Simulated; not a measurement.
# O3BaV, a composed functional: a self-consistent calculation at fixed positions

Program: an electronic-structure code (development build), plane waves with its own PAW datasets. The cell is a known structure type with other elements put in, at an estimated volume. It was generated, and needn't be a real material.

## Input

Lengths are in Å, energies in eV and positions fractional. Keys for the starting density, mixing and convergence are left out.

```yaml
crystal:
  lattice:
    - [4.130153, 0.0, 0.0]
    - [0.0, 4.130153, 0.0]
    - [0.0, 0.0, 4.130153]
  atoms:
    - { symbol: O, position: [0.0, 0.5, 0.5] }
    - { symbol: O, position: [0.5, 0.0, 0.5] }
    - { symbol: O, position: [0.5, 0.5, 0.0] }
    - { symbol: Ba, position: [0.0, 0.0, 0.0] }
    - { symbol: V, position: [0.5, 0.5, 0.5], spin: 2.0 }
kpoints:
  mp_grid: { grid: [4, 4, 4], shift: [0, 0, 0] }
magnetization:
  spin_polarized: true
scf:
  occupations: { method: fermi_dirac }
hamiltonian:
  pseudopotentials: { kind: paw }
  xc:
    exchange: hjs_pbesol
    correlation: pbesol
    exx: { coeff: 0.196, omega: 0.219 }
basis:
  ecutwfc: 420
```

## Result

- Free energy: -10467.0429 eV per cell, -2093.4086 eV per atom (its zero depends on the PAW datasets)
- Energy extrapolated to zero smearing: -10467.0379 eV per cell
- Valence electrons: 41
- k-points at the start of the run: 10
- Spin: collinear
- Total spin moment of the cell: about 1.0 μB

Electrons near each atom are the smooth valence density's integral over a sphere (radii in Å: O 0.95, Ba 1.40, V 1.40). The spheres may overlap, only waves up to 11 Å⁻¹ are summed, and the values aren't ionic charges. The spin moments are the program's own, from other spheres that don't overlap.

| Atom | Electrons | Spin moment, μB |
|---|---|---|
| O 1 | 5.62 | -0.04 |
| O 2 | 5.62 | -0.04 |
| O 3 | 5.62 | -0.04 |
| Ba 4 | 7.35 | 0.00 |
| V 5 | 12.28 | 0.91 |

Long-wave Fourier components of the smooth valence density, as its integral over the cell times exp(-iG·r), in electrons:

| h k l | d, Å | Re | Im |
|---|---|---|---|
| 0 0 1 | 4.130 | -9.54 | 0.00 |
| 0 1 0 | 4.130 | -9.54 | 0.00 |
| 1 0 0 | 4.130 | -9.54 | 0.00 |
| 0 1 1 | 2.921 | 6.68 | 0.00 |
| 0 1 -1 | 2.921 | 6.78 | 0.00 |
| 1 0 1 | 2.921 | 6.68 | 0.00 |
| 1 0 -1 | 2.921 | 6.78 | 0.00 |
| 1 1 0 | 2.921 | 6.68 | 0.00 |
| 1 -1 0 | 2.921 | 6.78 | 0.00 |
| 1 1 1 | 2.385 | 6.48 | 0.00 |
| 1 1 -1 | 2.385 | 6.40 | 0.00 |
| 1 -1 1 | 2.385 | 6.40 | 0.00 |
| 1 -1 -1 | 2.385 | 6.40 | 0.00 |
| 0 0 2 | 2.065 | 16.3 | 0.00 |

This state isn't known to be the ground state.
